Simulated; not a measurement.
# FeNi, PBE: a self-consistent calculation at fixed positions

Program: an electronic-structure code (development build), plane waves with its own PAW datasets. The cell is a known structure type with other elements put in, at an estimated volume. It was generated, and needn't be a real material.

## Input

Lengths are in Å, energies in eV and positions fractional. Keys for the starting density, mixing and convergence are left out.

```yaml
crystal:
  lattice:
    - [2.49082049, 0.0, 0.0]
    - [0.0, 2.49082049, 0.0]
    - [0.0, 0.0, 3.52255212]
  atoms:
    - { symbol: Fe, position: [0.0, 0.0, 0.0], spin: 2.89, spin_axis: [0.0, 0.0, 1.0] }
    - { symbol: Ni, position: [0.5, 0.5, 0.5], spin: 1.45, spin_axis: [1.0, 0.0, 0.0] }
kpoints:
  mp_grid: { grid: [7, 7, 5], shift: [0.5, 0.5, 0.5] }
magnetization:
  noncollinear: true
  spin_orbit: false
scf:
  occupations: { method: fermi_dirac }
hamiltonian:
  pseudopotentials: { kind: paw }
  xc: pbe
basis:
  ecutwfc: 420
```

## Result

The moments were held by a constraint that the input above leaves out: spin_locking {"lock_directions": true}.

- Free energy: -10320.1587 eV per cell, -5160.0794 eV per atom (its zero depends on the PAW datasets)
- Energy extrapolated to zero smearing: -10320.1050 eV per cell
- Valence electrons: 34
- k-points at the start of the run: 30
- Spin: spinor wavefunctions
- Total spin moment of the cell: about (0.0, 0.0, 2.5) μB

Electrons near each atom are the smooth valence density's integral over a sphere (radii in Å: Fe 1.40, Ni 1.38). The spheres may overlap, only waves up to 11 Å⁻¹ are summed, and the values aren't ionic charges. The spin moments are the program's own, under a smooth weight round each atom that overlaps its neighbours', so an atom can show some of a neighbour's spin and they needn't add up to the total.

| Atom | Electrons | Spin moment (x, y, z), μB |
|---|---|---|
| Fe 1 | 16.04 | 0.00, 0.00, 2.41 |
| Ni 2 | 18.14 | 0.00, 0.00, 0.06 |

Long-wave Fourier components of the smooth valence density, as its integral over the cell times exp(-iG·r), in electrons:

| h k l | d, Å | Re | Im |
|---|---|---|---|
| 0 0 1 | 3.523 | -2.17 | 0.00 |
| 0 1 0 | 2.491 | -2.19 | 0.00 |
| 1 0 0 | 2.491 | -2.19 | 0.00 |
| 0 1 1 | 2.034 | 19.1 | 0.00 |
| 0 1 -1 | 2.034 | 19.1 | 0.00 |
| 1 0 1 | 2.034 | 19.1 | 0.00 |
| 1 0 -1 | 2.034 | 19.1 | 0.00 |
| 0 0 2 | 1.761 | 16.6 | 0.00 |
| 1 1 0 | 1.761 | 16.6 | 0.00 |
| 1 -1 0 | 1.761 | 16.6 | 0.00 |
| 1 1 1 | 1.575 | -1.92 | 0.00 |
| 1 1 -1 | 1.575 | -1.92 | 0.00 |
| 1 -1 1 | 1.575 | -1.92 | 0.00 |
| 1 -1 -1 | 1.575 | -1.92 | 0.00 |
